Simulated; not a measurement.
# H4S8Ga, r2SCAN: a self-consistent calculation at fixed positions

Program: an electronic-structure code (development build), plane waves with its own PAW datasets. The cell is a known structure type with other elements put in, then strained and with its atoms displaced. It was generated, and needn't be a real material.

## Input

Lengths are in Å, energies in eV and positions fractional. Keys for the starting density, mixing and convergence are left out.

```yaml
crystal:
  lattice:
    - [-0.090894, 6.566817, -0.026989]
    - [3.42209, -3.348413, 4.699313]
    - [3.148909, 3.256739, -4.569873]
  atoms:
    - { symbol: H, position: [0.700257, 0.892964, 0.10739] }
    - { symbol: H, position: [0.094873, 0.895756, 0.107603] }
    - { symbol: H, position: [0.10319, 0.893544, 0.70006] }
    - { symbol: H, position: [0.090466, 0.304769, 0.118293] }
    - { symbol: S, position: [0.395479, 0.128274, 0.855653] }
    - { symbol: S, position: [0.868821, 0.144769, 0.868584] }
    - { symbol: S, position: [0.86501, 0.139823, 0.416416] }
    - { symbol: S, position: [0.858756, 0.581453, 0.856095] }
    - { symbol: S, position: [0.913262, 0.639636, 0.365183] }
    - { symbol: S, position: [0.352374, 0.630744, 0.353774] }
    - { symbol: S, position: [0.365017, 0.642962, 0.910443] }
    - { symbol: S, position: [0.374015, 0.091154, 0.359201] }
    - { symbol: Ga, position: [0.503113, 0.491076, 0.496268] }
kpoints:
  mp_grid: { grid: [4, 4, 4], shift: [0.5, 0.5, 0.5] }
magnetization:
  spin_polarized: false
scf:
  occupations: { method: fermi_dirac, width: 0.0451 }
  lower_state_search: "off"
hamiltonian:
  pseudopotentials: { kind: paw }
  xc: r2scan
basis:
  ecutwfc: 500
```

## Result

- Free energy: -11086.1329 eV per cell, -852.7795 eV per atom (its zero depends on the PAW datasets)
- Energy extrapolated to zero smearing: -11086.0973 eV per cell
- Valence electrons: 65
- k-points at the start of the run: 32
- Spin: not polarised

Electrons near each atom are the smooth valence density's integral over a sphere (radii in Å: H 0.66, S 1.32, Ga 1.40). The spheres may overlap, only waves up to 11 Å⁻¹ are summed, and the values aren't ionic charges.

| Atom | Electrons |
|---|---|
| H 1 | 0.41 |
| H 2 | 0.40 |
| H 3 | 0.41 |
| H 4 | 0.41 |
| S 5 | 4.84 |
| S 6 | 4.82 |
| S 7 | 4.84 |
| S 8 | 4.84 |
| S 9 | 5.13 |
| S 10 | 5.05 |
| S 11 | 5.13 |
| S 12 | 5.12 |
| Ga 13 | 12.62 |

Long-wave Fourier components of the smooth valence density, as its integral over the cell times exp(-iG·r), in electrons:

| h k l | d, Å | Re | Im |
|---|---|---|---|
| 0 1 0 | 5.453 | -9.81 | -0.07 |
| 1 -1 1 | 5.370 | -8.98 | 1.94 |
| 1 0 0 | 5.332 | -9.22 | -0.87 |
| 0 0 1 | 5.255 | -9.68 | -0.98 |
| 1 -1 0 | 4.707 | 6.27 | -0.86 |
| 0 1 -1 | 4.618 | 6.89 | 0.47 |
| 1 0 1 | 4.580 | 6.74 | -0.11 |
| 1 -2 1 | 3.353 | 10.3 | -0.95 |
| 1 1 0 | 3.288 | 10.0 | -0.13 |
| 0 1 1 | 3.283 | 10.2 | 0.99 |
| 2 -1 1 | 3.282 | 10.2 | -1.60 |
| 1 0 -1 | 3.243 | 9.96 | -0.70 |
| 1 -1 2 | 3.216 | 10.1 | -0.05 |
| 1 -2 0 | 2.859 | -9.12 | 0.24 |

This state isn't known to be the ground state.
